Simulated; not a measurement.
# Co4Ta2, PBE: a self-consistent calculation at fixed positions

Program: an electronic-structure code (development build), plane waves with its own PAW datasets. The cell is strained, with displaced atoms. It was generated, and needn't be a real material.

## Input

Lengths are in Å, energies in eV and positions fractional. Keys for the starting density, mixing and convergence are left out.

```yaml
crystal:
  lattice:
    - [0.039714, 3.317848, 3.375233]
    - [3.472589, -0.041355, 3.456302]
    - [3.440509, 3.366837, -0.009275]
  atoms:
    - { symbol: Co, position: [0.652485, 0.669288, 0.55947] }
    - { symbol: Co, position: [0.068973, 0.65507, 0.628124] }
    - { symbol: Co, position: [0.596495, 0.681984, 0.087037] }
    - { symbol: Co, position: [0.571438, 0.184425, 0.650908] }
    - { symbol: Ta, position: [0.026372, 0.014688, 0.998032] }
    - { symbol: Ta, position: [0.350962, 0.184839, 0.293427] }
kpoints:
  mp_grid: { grid: [5, 5, 5], shift: [0.0, 0.5, 0.0] }
magnetization:
  spin_polarized: false
scf:
  occupations: { method: fermi_dirac }
  lower_state_search: "off"
hamiltonian:
  pseudopotentials: { kind: paw }
  xc: pbe
basis:
  ecutwfc: 420
```

## Result

- Free energy: -40368.6177 eV per cell, -6728.1030 eV per atom (its zero depends on the PAW datasets)
- Energy extrapolated to zero smearing: -40368.4860 eV per cell
- Valence electrons: 94
- k-points at the start of the run: 63
- Spin: not polarised

Electrons near each atom are the smooth valence density's integral over a sphere (radii in Å: Co 1.39, Ta 1.40). The spheres may overlap, only waves up to 11 Å⁻¹ are summed, and the values aren't ionic charges.

| Atom | Electrons |
|---|---|
| Co 1 | 17.51 |
| Co 2 | 17.28 |
| Co 3 | 17.29 |
| Co 4 | 17.27 |
| Ta 5 | 11.32 |
| Ta 6 | 11.50 |

Long-wave Fourier components of the smooth valence density, as its integral over the cell times exp(-iG·r), in electrons:

| h k l | d, Å | Re | Im |
|---|---|---|---|
| 0 1 0 | 3.992 | -3.00 | 15.4 |
| 0 0 1 | 3.944 | -13.0 | 11.4 |
| 1 1 1 | 3.928 | -6.89 | -14.7 |
| 1 0 0 | 3.868 | -16.3 | 11.5 |
| 0 1 1 | 3.436 | 7.54 | -3.23 |
| 1 1 0 | 3.419 | -10.0 | 1.14 |
| 1 0 1 | 3.362 | -1.49 | 3.49 |
| 1 2 1 | 2.449 | 11.5 | 3.71 |
| 0 1 -1 | 2.430 | 8.02 | 2.22 |
| 1 1 2 | 2.406 | 8.53 | -14.3 |
| 1 -1 0 | 2.400 | 9.69 | -10.5 |
| 1 0 -1 | 2.399 | 6.63 | -6.71 |
| 2 1 1 | 2.366 | 7.28 | -4.93 |
| 1 2 0 | 2.086 | 24.3 | 2.17 |

This state isn't known to be the ground state.
